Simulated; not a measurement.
# Cl3PrBi2, r2SCAN: a self-consistent calculation at fixed positions

Program: an electronic-structure code (development build), plane waves with its own PAW datasets. The cell is a known structure type with other elements put in, at an estimated volume. It was generated, and needn't be a real material.

## Input

Lengths are in Å, energies in eV and positions fractional. Keys for the starting density, mixing and convergence are left out.

```yaml
crystal:
  lattice:
    - [2.566612, 4.445498, 0.0]
    - [-2.566612, 4.445498, 0.0]
    - [0.0, 0.0, 8.177392]
  atoms:
    - { symbol: Cl, position: [0.3333, 0.3334, 0.644] }
    - { symbol: Cl, position: [0.6667, 0.6666, 0.356] }
    - { symbol: Cl, position: [0.0, 0.0, 0.5] }
    - { symbol: Pr, position: [0.0, 0.0, 0.0] }
    - { symbol: Bi, position: [0.3333, 0.3334, 0.25219] }
    - { symbol: Bi, position: [0.6667, 0.6666, 0.74781] }
kpoints:
  mp_grid: { grid: [4, 4, 3], shift: [0.0, 0.0, 0.5] }
magnetization:
  spin_polarized: false
scf:
  occupations: { method: gaussian, width: 0.0419 }
  lower_state_search: standard
hamiltonian:
  pseudopotentials: { kind: paw }
  xc: r2scan
basis:
  ecutwfc: 500
```

## Result

- Free energy: -35021.0087 eV per cell, -5836.8348 eV per atom (its zero depends on the PAW datasets)
- Energy extrapolated to zero smearing: -35020.9947 eV per cell
- Valence electrons: 64
- k-points at the start of the run: 17
- Spin: not polarised

Electrons near each atom are the smooth valence density's integral over a sphere (radii in Å: Cl 1.28, Pr 1.40, Bi 1.40). The spheres may overlap, only waves up to 11 Å⁻¹ are summed, and the values aren't ionic charges.

| Atom | Electrons |
|---|---|
| Cl 1 | 6.10 |
| Cl 2 | 6.10 |
| Cl 3 | 6.15 |
| Pr 4 | 10.28 |
| Bi 5 | 12.60 |
| Bi 6 | 12.60 |

Long-wave Fourier components of the smooth valence density, as its integral over the cell times exp(-iG·r), in electrons:

| h k l | d, Å | Re | Im |
|---|---|---|---|
| 0 0 1 | 8.177 | -3.59 | 0.00 |
| 0 1 0 | 4.446 | -2.48 | 0.00 |
| 1 1 0 | 4.446 | -2.44 | 0.00 |
| 1 0 0 | 4.446 | -2.44 | 0.00 |
| 0 0 2 | 4.089 | -9.71 | 0.00 |
| 0 1 1 | 3.906 | -5.11 | 0.00 |
| 0 1 -1 | 3.906 | 16.4 | 0.00 |
| 1 0 1 | 3.906 | -5.10 | 0.00 |
| 1 0 -1 | 3.906 | 16.4 | 0.00 |
| 1 1 1 | 3.906 | 16.4 | 0.00 |
| 1 1 -1 | 3.906 | -5.10 | 0.00 |
| 0 1 2 | 3.009 | 12.3 | 0.00 |
| 0 1 -2 | 3.009 | 23.5 | 0.00 |
| 1 1 2 | 3.009 | 23.5 | 0.00 |

This state isn't known to be the ground state.
